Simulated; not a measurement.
# S8Cr5KLi, r2SCAN: a self-consistent calculation at fixed positions

Program: an electronic-structure code (development build), plane waves with its own PAW datasets. The cell is a crystal's, with a point defect. It was generated, and needn't be a real material.

## Input

Lengths are in Å, energies in eV and positions fractional. Keys for the starting density, mixing and convergence are left out.

```yaml
crystal:
  lattice:
    - [-0.003849, 3.476589, -0.007826]
    - [8.706535, -1.748232, 0.006127]
    - [2.174654, 0.016371, -8.389599]
  atoms:
    - { symbol: S, position: [0.125187, 0.173929, 0.181517] }
    - { symbol: S, position: [0.896865, 0.83115, 0.827187] }
    - { symbol: S, position: [0.233179, 0.479654, 0.845683] }
    - { symbol: S, position: [0.803189, 0.535682, 0.157063] }
    - { symbol: Cr, position: [0.999882, 0.001135, 0.996918] }
    - { symbol: Cr, position: [0.351552, 0.683069, 0.972499] }
    - { symbol: Cr, position: [0.655278, 0.310341, 0.020542] }
    - { symbol: Cr, position: [0.282047, 0.5893, 0.33204] }
    - { symbol: Cr, position: [0.712108, 0.405375, 0.664897] }
    - { symbol: S, position: [0.567919, 0.151677, 0.843593] }
    - { symbol: S, position: [0.409449, 0.844289, 0.162324] }
    - { symbol: S, position: [0.195851, 0.347149, 0.50697] }
    - { symbol: S, position: [0.80369, 0.653203, 0.482868] }
    - { symbol: K, position: [0.481827, 0.974028, 0.509454] }
    - { symbol: Li, position: [0.520565, 0.327003, 0.354311] }
kpoints:
  mp_grid: { grid: [5, 2, 2], shift: [0.0, 0.5, 0.5] }
magnetization:
  spin_polarized: false
scf:
  occupations: { method: fermi_dirac, width: 0.0657 }
  lower_state_search: "off"
hamiltonian:
  pseudopotentials: { kind: paw }
  xc: r2scan
basis:
  ecutwfc: 500
```

## Result

- Free energy: -25914.8477 eV per cell, -1727.6565 eV per atom (its zero depends on the PAW datasets)
- Energy extrapolated to zero smearing: -25914.7041 eV per cell
- Valence electrons: 130
- k-points at the start of the run: 10
- Spin: not polarised

Electrons near each atom are the smooth valence density's integral over a sphere (radii in Å: S 1.32, Cr 1.40, K 1.40, Li 1.40). The spheres may overlap, only waves up to 11 Å⁻¹ are summed, and the values aren't ionic charges.

| Atom | Electrons |
|---|---|
| S 1 | 5.45 |
| S 2 | 5.47 |
| S 3 | 5.46 |
| S 4 | 5.56 |
| Cr 5 | 13.48 |
| Cr 6 | 13.56 |
| Cr 7 | 13.48 |
| Cr 8 | 13.77 |
| Cr 9 | 13.52 |
| S 10 | 5.53 |
| S 11 | 5.46 |
| S 12 | 5.70 |
| S 13 | 5.48 |
| K 14 | 7.82 |
| Li 15 | 3.89 |

Long-wave Fourier components of the smooth valence density, as its integral over the cell times exp(-iG·r), in electrons:

| h k l | d, Å | Re | Im |
|---|---|---|---|
| 0 1 0 | 8.427 | -17.9 | -1.21 |
| 0 0 1 | 8.390 | 22.0 | -1.62 |
| 0 1 1 | 6.869 | 20.1 | 2.37 |
| 0 1 -1 | 5.316 | 4.41 | -1.44 |
| 0 2 0 | 4.213 | 6.72 | 2.78 |
| 0 2 1 | 4.213 | -26.8 | -3.22 |
| 0 1 2 | 4.199 | -1.12 | -1.04 |
| 0 0 2 | 4.195 | 23.6 | 3.47 |
| 0 2 -1 | 3.436 | 4.87 | -5.19 |
| 0 2 2 | 3.434 | 15.8 | 0.34 |
| 0 1 -2 | 3.428 | 24.8 | 2.38 |
| 1 -1 0 | 3.407 | -8.58 | -1.70 |
| 1 0 0 | 3.403 | -10.7 | -1.16 |
| 1 0 1 | 3.215 | -9.50 | 0.67 |

This state isn't known to be the ground state.
